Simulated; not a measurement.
# In10S4, PBE: a self-consistent calculation at fixed positions

Program: an electronic-structure code (development build), plane waves with its own PAW datasets. The cell is disordered. It was generated, and needn't be a real material.

## Input

Lengths are in Å, energies in eV and positions fractional. Keys for the starting density, mixing and convergence are left out.

```yaml
crystal:
  lattice:
    - [6.759325, 0.598466, -1.281847]
    - [0.820903, 7.238243, -1.55172]
    - [0.023527, 0.025181, 7.24669]
  atoms:
    - { symbol: In, position: [0.78171, 0.407738, 0.739747] }
    - { symbol: In, position: [0.569935, 0.743335, 0.316144] }
    - { symbol: S, position: [0.784913, 0.12961, 0.413764] }
    - { symbol: S, position: [0.406642, 0.592571, 0.572309] }
    - { symbol: S, position: [0.277028, 0.039285, 0.971983] }
    - { symbol: S, position: [0.580459, 0.787131, 0.872449] }
    - { symbol: In, position: [0.844472, 0.881056, 0.667831] }
    - { symbol: In, position: [0.18838, 0.943122, 0.490118] }
    - { symbol: In, position: [0.460116, 0.189409, 0.746161] }
    - { symbol: In, position: [0.368578, 0.244369, 0.333801] }
    - { symbol: In, position: [0.69251, 0.343024, 0.120074] }
    - { symbol: In, position: [0.057948, 0.584484, 0.239767] }
    - { symbol: In, position: [0.956187, 0.94997, 0.089869] }
    - { symbol: In, position: [0.163105, 0.567596, 0.836355] }
kpoints:
  mp_grid: { grid: [3, 3, 3], shift: [0.5, 0.0, 0.0] }
magnetization:
  spin_polarized: false
scf:
  occupations: { method: fermi_dirac }
  lower_state_search: "off"
hamiltonian:
  pseudopotentials: { kind: paw }
  xc: pbe
basis:
  ecutwfc: 420
```

## Result

- Free energy: -59585.6939 eV per cell, -4256.1210 eV per atom (its zero depends on the PAW datasets)
- Energy extrapolated to zero smearing: -59585.5781 eV per cell
- Valence electrons: 154
- k-points at the start of the run: 14
- Spin: not polarised

Electrons near each atom are the smooth valence density's integral over a sphere (radii in Å: In 1.40, S 1.32). The spheres may overlap, only waves up to 11 Å⁻¹ are summed, and the values aren't ionic charges.

| Atom | Electrons |
|---|---|
| In 1 | 11.37 |
| In 2 | 11.35 |
| S 3 | 5.27 |
| S 4 | 5.23 |
| S 5 | 5.14 |
| S 6 | 5.12 |
| In 7 | 11.43 |
| In 8 | 11.44 |
| In 9 | 11.44 |
| In 10 | 11.38 |
| In 11 | 11.41 |
| In 12 | 11.38 |
| In 13 | 11.43 |
| In 14 | 11.36 |

Long-wave Fourier components of the smooth valence density, as its integral over the cell times exp(-iG·r), in electrons:

| h k l | d, Å | Re | Im |
|---|---|---|---|
| 0 1 0 | 7.142 | 3.46 | 2.26 |
| 0 0 1 | 7.022 | -4.15 | 0.37 |
| 1 0 0 | 6.652 | -1.06 | 3.25 |
| 0 1 -1 | 5.496 | -10.3 | -3.09 |
| 1 1 0 | 5.444 | 5.97 | 15.7 |
| 1 0 -1 | 5.212 | 12.6 | 8.71 |
| 1 1 -1 | 4.928 | 7.61 | 6.33 |
| 0 1 1 | 4.629 | -6.73 | -4.78 |
| 1 0 1 | 4.520 | 5.02 | 5.54 |
| 1 -1 0 | 4.442 | 0.28 | -19.8 |
| 1 1 1 | 3.867 | -3.49 | 2.23 |
| 1 -1 1 | 3.773 | -6.19 | -6.60 |
| 1 -1 -1 | 3.736 | -10.1 | 4.30 |
| 0 2 0 | 3.571 | 1.75 | 7.43 |

This state isn't known to be the ground state.
